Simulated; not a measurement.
# LaPb3, LDA with spin-orbit coupling: a self-consistent calculation at fixed positions

Program: an electronic-structure code (development build), plane waves with its own PAW datasets. The cell is a crystal's, with a point defect. It was generated, and needn't be a real material.

## Input

Lengths are in Å, energies in eV and positions fractional. Keys for the starting density, mixing and convergence are left out.

```yaml
crystal:
  lattice:
    - [4.811476, -0.046455, -0.096432]
    - [-0.046455, 4.592971, -0.040985]
    - [-0.096432, -0.040985, 4.823445]
  atoms:
    - { symbol: La, position: [0.962445, 0.501118, 0.473636] }
    - { symbol: Pb, position: [0.465575, 0.995676, 0.523446] }
    - { symbol: Pb, position: [0.501041, 0.474168, 0.990355] }
    - { symbol: Pb, position: [0.924909, 0.011145, 0.002427] }
kpoints:
  mp_grid: { grid: [4, 4, 4], shift: [0.5, 0.0, 0.5] }
magnetization:
  noncollinear: true
  spin_orbit: true
scf:
  occupations: { method: fermi_dirac, width: 0.013 }
hamiltonian:
  pseudopotentials: { kind: paw_fr }
  xc: lda
basis:
  ecutwfc: 420
```

## Result

- Free energy: -41000.8035 eV per cell, -10250.2009 eV per atom (its zero depends on the PAW datasets)
- Energy extrapolated to zero smearing: -41000.8029 eV per cell
- Valence electrons: 53
- k-points at the start of the run: 32
- Spin: spinor wavefunctions, with every site's spin moment under 0.01 μB

Electrons near each atom are the smooth valence density's integral over a sphere (radii in Å: La 1.40, Pb 1.40). The spheres may overlap, only waves up to 11 Å⁻¹ are summed, and the values aren't ionic charges.

| Atom | Electrons |
|---|---|
| La 1 | 8.29 |
| Pb 2 | 12.21 |
| Pb 3 | 12.22 |
| Pb 4 | 12.23 |

Long-wave Fourier components of the smooth valence density, as its integral over the cell times exp(-iG·r), in electrons:

| h k l | d, Å | Re | Im |
|---|---|---|---|
| 0 0 1 | 4.820 | 3.78 | 0.87 |
| 1 0 0 | 4.808 | -4.71 | 4.29 |
| 0 1 0 | 4.592 | 3.73 | -2.08 |
| 1 0 -1 | 3.475 | 2.10 | 7.32 |
| 0 1 -1 | 3.355 | -3.57 | -3.58 |
| 1 -1 0 | 3.355 | 2.65 | 0.20 |
| 1 0 1 | 3.337 | 3.20 | 1.95 |
| 0 1 1 | 3.295 | -3.51 | -0.80 |
| 1 1 0 | 3.288 | 3.29 | 1.45 |
| 1 -1 -1 | 2.773 | 22.4 | 4.59 |
| 1 1 -1 | 2.768 | 22.9 | 6.25 |
| 1 -1 1 | 2.734 | 22.3 | 4.27 |
| 1 1 1 | 2.666 | 21.8 | 5.71 |
| 0 0 2 | 2.410 | 19.2 | -0.36 |

This state isn't known to be the ground state.
